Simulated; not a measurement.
# I2Cl4Bi2Pt, a composed functional: a self-consistent calculation at fixed positions

Program: an electronic-structure code (development build), plane waves with its own PAW datasets. The cell is a known structure type with other elements put in, at an estimated volume. It was generated, and needn't be a real material.

## Input

Lengths are in Å, energies in eV and positions fractional. Keys for the starting density, mixing and convergence are left out.

```yaml
crystal:
  lattice:
    - [-3.929408, 3.929408, 4.336747]
    - [3.929408, -3.929408, 4.336747]
    - [3.929408, 3.929408, -4.336747]
  atoms:
    - { symbol: I, position: [0.34743, 0.34743, 0.0] }
    - { symbol: I, position: [0.65257, 0.65257, 0.0] }
    - { symbol: Cl, position: [0.1997, 0.1997, 0.3994] }
    - { symbol: Cl, position: [0.1997, 0.8003, 0.0] }
    - { symbol: Cl, position: [0.8003, 0.8003, 0.6006] }
    - { symbol: Cl, position: [0.8003, 0.1997, 0.0] }
    - { symbol: Bi, position: [0.75, 0.25, 0.5] }
    - { symbol: Bi, position: [0.25, 0.75, 0.5] }
    - { symbol: Pt, position: [0.0, 0.0, 0.0] }
kpoints:
  mp_grid: { grid: [3, 3, 3], shift: [0.5, 0.5, 0.5] }
magnetization:
  spin_polarized: false
scf:
  occupations: { method: gaussian, width: 0.0168 }
  lower_state_search: "off"
hamiltonian:
  pseudopotentials: { kind: paw }
  xc:
    exchange: { pbe: { weight: 1.0, kappa: 1.229, mu: 0.1493 } }
    correlation: pbe
total_charge: 2
basis:
  ecutwfc: 420
```

## Result

- Free energy: -56146.5979 eV per cell, -6238.5109 eV per atom (its zero depends on the PAW datasets)
- Energy extrapolated to zero smearing: -56146.5953 eV per cell
- Valence electrons: 108
- k-points at the start of the run: 6
- Spin: not polarised

Electrons near each atom are the smooth valence density's integral over a sphere (radii in Å: I 1.40, Cl 1.28, Bi 1.40, Pt 1.40). The spheres may overlap, only waves up to 11 Å⁻¹ are summed, and the values aren't ionic charges.

| Atom | Electrons |
|---|---|
| I 1 | 14.94 |
| I 2 | 14.94 |
| Cl 3 | 6.19 |
| Cl 4 | 6.19 |
| Cl 5 | 6.19 |
| Cl 6 | 6.19 |
| Bi 7 | 12.28 |
| Bi 8 | 12.28 |
| Pt 9 | 17.35 |

Long-wave Fourier components of the smooth valence density, as its integral over the cell times exp(-iG·r), in electrons:

| h k l | d, Å | Re | Im |
|---|---|---|---|
| 0 1 0 | 5.824 | 6.07 | 0.00 |
| 0 1 -1 | 5.824 | 6.07 | 0.00 |
| 1 0 0 | 5.824 | 6.07 | 0.00 |
| 1 0 -1 | 5.824 | 6.07 | 0.00 |
| 1 -1 0 | 5.557 | 22.3 | 0.00 |
| 0 0 1 | 5.557 | 22.3 | 0.00 |
| 1 1 -1 | 4.337 | 4.18 | 0.00 |
| 1 -1 1 | 3.929 | 41.9 | 0.00 |
| 1 -1 -1 | 3.929 | 41.9 | 0.00 |
| 0 2 -1 | 3.419 | 23.3 | 0.00 |
| 1 1 0 | 3.419 | 23.3 | 0.00 |
| 1 1 -2 | 3.419 | 23.3 | 0.00 |
| 2 0 -1 | 3.419 | 23.3 | 0.00 |
| 2 -1 0 | 3.257 | -4.65 | 0.00 |

This state isn't known to be the ground state.
